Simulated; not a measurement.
# Nd2Ni4, PBE: a self-consistent calculation at fixed positions

Program: an electronic-structure code (development build), plane waves with its own PAW datasets. The cell matches entry 1538711 of the Crystallography Open Database, at 1.026 times its volume per atom.

## Input

Lengths are in Å, energies in eV and positions fractional. Keys for the starting density, mixing and convergence are left out.

```yaml
crystal:
  lattice:
    - [0.0, 3.66596033, 3.66596033]
    - [3.66596033, 0.0, 3.66596033]
    - [3.66596033, 3.66596033, 0.0]
  atoms:
    - { symbol: Nd, position: [0.0, 0.0, 0.0], spin: 3.0 }
    - { symbol: Nd, position: [0.25, 0.25, 0.25], spin: 3.0 }
    - { symbol: Ni, position: [0.625, 0.625, 0.625], spin: 2.0 }
    - { symbol: Ni, position: [0.125, 0.625, 0.625], spin: 2.0 }
    - { symbol: Ni, position: [0.625, 0.625, 0.125], spin: 2.0 }
    - { symbol: Ni, position: [0.625, 0.125, 0.625], spin: 2.0 }
kpoints:
  mp_grid: { grid: [4, 4, 4], shift: [0.0, 0.0, 0.0] }
magnetization:
  spin_polarized: true
scf:
  occupations: { method: fermi_dirac }
hamiltonian:
  pseudopotentials: { kind: paw }
  xc: pbe
basis:
  ecutwfc: 420
```

## Result

- Free energy: -38022.9280 eV per cell, -6337.1547 eV per atom (its zero depends on the PAW datasets)
- Energy extrapolated to zero smearing: -38022.7665 eV per cell
- Valence electrons: 100
- k-points at the start of the run: 36 (the crystal's symmetry wasn't imposed)
- Spin: collinear
- Total spin moment of the cell: about 6.7 μB

Electrons near each atom are the smooth valence density's integral over a sphere (radii in Å: Nd 1.40, Ni 1.38). The spheres may overlap, only waves up to 11 Å⁻¹ are summed, and the values aren't ionic charges. The spin moments are the program's own, from other spheres that don't overlap.

| Atom | Electrons | Spin moment, μB |
|---|---|---|
| Nd 1 | 11.76 | 3.28 |
| Nd 2 | 11.76 | 3.28 |
| Ni 3 | 17.65 | -0.10 |
| Ni 4 | 17.65 | -0.10 |
| Ni 5 | 17.65 | -0.13 |
| Ni 6 | 17.65 | -0.13 |

Long-wave Fourier components of the smooth valence density, as its integral over the cell times exp(-iG·r), in electrons:

| h k l | d, Å | Re | Im |
|---|---|---|---|
| 0 0 1 | 4.233 | -12.7 | 12.7 |
| 0 1 0 | 4.233 | -12.7 | 12.7 |
| 1 0 0 | 4.233 | -12.7 | 12.7 |
| 1 1 1 | 4.233 | -12.7 | -12.7 |
| 0 1 -1 | 2.592 | 10.6 | 0.00 |
| 1 0 -1 | 2.592 | 10.6 | 0.00 |
| 1 1 2 | 2.592 | 10.6 | 0.00 |
| 1 2 1 | 2.592 | 10.6 | 0.00 |
| 1 -1 0 | 2.592 | 10.6 | 0.00 |
| 2 1 1 | 2.592 | 10.6 | 0.00 |
| 1 1 -1 | 2.211 | 20.0 | -20.0 |
| 1 2 0 | 2.211 | 20.0 | 20.0 |
| 2 1 0 | 2.211 | 20.0 | 20.0 |
| 2 2 1 | 2.211 | 20.0 | -20.0 |

This state isn't known to be the ground state. An open f shell has many self-consistent states, and a run often ends in a higher one.
